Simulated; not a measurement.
# MoTa2N2, a composed functional: a self-consistent calculation at fixed positions

Program: an electronic-structure code (development build), plane waves with its own PAW datasets. The cell is a crystal's, with a point defect. It was generated, and needn't be a real material.

## Input

Lengths are in Å, energies in eV and positions fractional. Keys for the starting density, mixing and convergence are left out.

```yaml
crystal:
  lattice:
    - [3.034163, -0.02376, -0.018024]
    - [-0.02376, 3.129806, -0.044145]
    - [-0.045631, -0.11176, 7.975551]
  atoms:
    - { symbol: Mo, position: [0.515164, 0.995326, 0.103223] }
    - { symbol: Ta, position: [0.006742, 0.522012, 0.332478] }
    - { symbol: Ta, position: [0.49674, 0.99927, 0.675642] }
    - { symbol: "N", position: [0.018867, 0.522422, 0.618297] }
    - { symbol: "N", position: [0.488637, 0.994674, 0.378212] }
kpoints:
  mp_grid: { grid: [6, 6, 3], shift: [0.0, 0.5, 0.0] }
magnetization:
  spin_polarized: false
scf:
  occupations: { method: fermi_dirac }
  lower_state_search: "off"
hamiltonian:
  pseudopotentials: { kind: paw }
  xc: { exchange: { pbe: 0.88, slater: 0.12 }, correlation: pbe }
basis:
  ecutwfc: 420
```

## Result

- Free energy: -25486.1656 eV per cell, -5097.2331 eV per atom (its zero depends on the PAW datasets)
- Energy extrapolated to zero smearing: -25486.0830 eV per cell
- Valence electrons: 50
- k-points at the start of the run: 54
- Spin: not polarised

Electrons near each atom are the smooth valence density's integral over a sphere (radii in Å: Mo 1.40, Ta 1.40, N 1.02). The spheres may overlap, only waves up to 11 Å⁻¹ are summed, and the values aren't ionic charges.

| Atom | Electrons |
|---|---|
| Mo 1 | 12.53 |
| Ta 2 | 11.53 |
| Ta 3 | 11.14 |
| N 4 | 4.96 |
| N 5 | 5.03 |

Long-wave Fourier components of the smooth valence density, as its integral over the cell times exp(-iG·r), in electrons:

| h k l | d, Å | Re | Im |
|---|---|---|---|
| 0 0 1 | 7.973 | -7.64 | -7.51 |
| 0 0 2 | 3.986 | -6.38 | -8.94 |
| 0 1 0 | 3.129 | 7.86 | 1.85 |
| 1 0 0 | 3.034 | -7.46 | -0.35 |
| 0 1 -1 | 2.941 | 5.57 | -2.79 |
| 0 1 1 | 2.885 | 6.68 | 1.25 |
| 1 0 -1 | 2.847 | -6.41 | 3.12 |
| 1 0 1 | 2.824 | -5.52 | -0.70 |
| 0 0 3 | 2.658 | 12.2 | -6.78 |
| 0 1 -2 | 2.496 | 1.17 | 8.44 |
| 1 0 -2 | 2.428 | -1.58 | -8.14 |
| 0 1 2 | 2.428 | 0.92 | -8.68 |
| 1 0 2 | 2.400 | -0.54 | 8.49 |
| 1 -1 0 | 2.195 | -18.1 | 0.03 |

This state isn't known to be the ground state.
